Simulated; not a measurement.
# O8Cd2Zn2, r2SCAN: a self-consistent calculation at fixed positions

Program: an electronic-structure code (development build), plane waves with its own PAW datasets. The cell is a known structure type with other elements put in, at an estimated volume. It was generated, and needn't be a real material.

## Input

Lengths are in Å, energies in eV and positions fractional. Keys for the starting density, mixing and convergence are left out.

```yaml
crystal:
  lattice:
    - [0.0, 5.166058, 0.0]
    - [5.166058, 0.0, 0.0]
    - [2.583029, 2.583029, -5.590734]
  atoms:
    - { symbol: O, position: [0.235, 0.345, 0.81] }
    - { symbol: O, position: [0.095, 0.205, 0.31] }
    - { symbol: O, position: [0.955, 0.845, 0.81] }
    - { symbol: O, position: [0.595, 0.485, 0.31] }
    - { symbol: O, position: [0.515, 0.905, 0.69] }
    - { symbol: O, position: [0.655, 0.045, 0.19] }
    - { symbol: O, position: [0.795, 0.405, 0.69] }
    - { symbol: O, position: [0.155, 0.765, 0.19] }
    - { symbol: Cd, position: [0.5, 0.5, 0.0] }
    - { symbol: Cd, position: [0.25, 0.75, 0.5] }
    - { symbol: Zn, position: [0.0, 0.0, 0.0] }
    - { symbol: Zn, position: [0.75, 0.25, 0.5] }
kpoints:
  mp_grid: { grid: [4, 4, 3], shift: [0.5, 0.5, 0.0] }
magnetization:
  spin_polarized: false
scf:
  occupations: { method: fermi_dirac, width: 0.0158 }
  lower_state_search: "off"
hamiltonian:
  pseudopotentials: { kind: paw }
  xc: r2scan
basis:
  ecutwfc: 500
```

## Result

- Free energy: -27714.6791 eV per cell, -2309.5566 eV per atom (its zero depends on the PAW datasets)
- Energy extrapolated to zero smearing: -27714.6673 eV per cell
- Valence electrons: 112
- k-points at the start of the run: 24
- Spin: not polarised

Electrons near each atom are the smooth valence density's integral over a sphere (radii in Å: O 0.95, Cd 1.40, Zn 1.40). The spheres may overlap, only waves up to 11 Å⁻¹ are summed, and the values aren't ionic charges.

| Atom | Electrons |
|---|---|
| O 1 | 5.46 |
| O 2 | 5.46 |
| O 3 | 5.46 |
| O 4 | 5.46 |
| O 5 | 5.46 |
| O 6 | 5.46 |
| O 7 | 5.46 |
| O 8 | 5.46 |
| Cd 9 | 18.59 |
| Cd 10 | 18.59 |
| Zn 11 | 12.72 |
| Zn 12 | 12.72 |

Long-wave Fourier components of the smooth valence density, as its integral over the cell times exp(-iG·r), in electrons:

| h k l | d, Å | Re | Im |
|---|---|---|---|
| 0 1 0 | 4.690 | -4.78 | 4.78 |
| 0 1 1 | 4.690 | -4.78 | -4.78 |
| 1 0 0 | 4.690 | -4.78 | -4.78 |
| 1 0 1 | 4.690 | -4.78 | 4.78 |
| 1 1 0 | 3.058 | 43.8 | 0.00 |
| 1 1 2 | 3.058 | 43.8 | 0.00 |
| 1 -1 1 | 3.058 | 43.8 | 0.00 |
| 1 -1 -1 | 3.058 | 43.9 | 0.00 |
| 0 1 2 | 3.023 | -0.88 | 0.88 |
| 0 1 -1 | 3.023 | -0.89 | -0.89 |
| 1 0 2 | 3.023 | -0.89 | -0.89 |
| 1 0 -1 | 3.023 | -0.89 | 0.89 |
| 0 0 2 | 2.795 | 17.2 | 0.00 |
| 0 2 1 | 2.583 | 20.8 | 0.00 |

This state isn't known to be the ground state.
